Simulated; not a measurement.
# ZrCo3B2, PBE: a self-consistent calculation at fixed positions

Program: an electronic-structure code (development build), plane waves with its own PAW datasets. The cell is strained, with displaced atoms. It was generated, and needn't be a real material.

## Input

Lengths are in Å, energies in eV and positions fractional. Keys for the starting density, mixing and convergence are left out.

```yaml
crystal:
  lattice:
    - [2.476186, 4.284911, -0.006777]
    - [-2.53301, 4.317719, -0.070815]
    - [0.040071, -0.028032, 3.107949]
  atoms:
    - { symbol: Zr, position: [0.9826, 0.989159, 0.008459] }
    - { symbol: Co, position: [0.499842, 0.419478, 0.539475] }
    - { symbol: Co, position: [0.460518, 0.048892, 0.535138] }
    - { symbol: Co, position: [0.982716, 0.501398, 0.530315] }
    - { symbol: B, position: [0.332498, 0.340514, 0.026688] }
    - { symbol: B, position: [0.722061, 0.650427, 0.967249] }
kpoints:
  mp_grid: { grid: [4, 4, 6], shift: [0.5, 0.0, 0.0] }
magnetization:
  spin_polarized: false
scf:
  occupations: { method: fermi_dirac }
  lower_state_search: "off"
hamiltonian:
  pseudopotentials: { kind: paw }
  xc: pbe
basis:
  ecutwfc: 420
```

## Result

- Free energy: -19874.5606 eV per cell, -3312.4268 eV per atom (its zero depends on the PAW datasets)
- Energy extrapolated to zero smearing: -19874.4889 eV per cell
- Valence electrons: 69
- k-points at the start of the run: 48
- Spin: not polarised

Electrons near each atom are the smooth valence density's integral over a sphere (radii in Å: Zr 1.40, Co 1.39, B 1.15). The spheres may overlap, only waves up to 11 Å⁻¹ are summed, and the values aren't ionic charges.

| Atom | Electrons |
|---|---|
| Zr 1 | 10.00 |
| Co 2 | 17.83 |
| Co 3 | 17.69 |
| Co 4 | 17.59 |
| B 5 | 3.37 |
| B 6 | 3.06 |

Long-wave Fourier components of the smooth valence density, as its integral over the cell times exp(-iG·r), in electrons:

| h k l | d, Å | Re | Im |
|---|---|---|---|
| 0 1 0 | 4.352 | -7.51 | -10.9 |
| 1 0 0 | 4.304 | -7.39 | -0.86 |
| 1 1 0 | 4.301 | -10.6 | 8.32 |
| 0 0 1 | 3.107 | -28.7 | 8.21 |
| 0 1 -1 | 2.567 | 12.2 | 11.6 |
| 1 1 -1 | 2.540 | 17.1 | -1.36 |
| 1 0 1 | 2.535 | 14.7 | -1.13 |
| 1 -1 0 | 2.504 | -4.53 | -13.1 |
| 1 0 -1 | 2.504 | 14.5 | 5.35 |
| 1 2 0 | 2.502 | 1.12 | -3.67 |
| 1 1 1 | 2.497 | 14.9 | -6.42 |
| 0 1 1 | 2.492 | 15.4 | 6.32 |
| 2 1 0 | 2.474 | -3.75 | -5.10 |
| 0 2 0 | 2.176 | 27.1 | 3.00 |

This state isn't known to be the ground state.
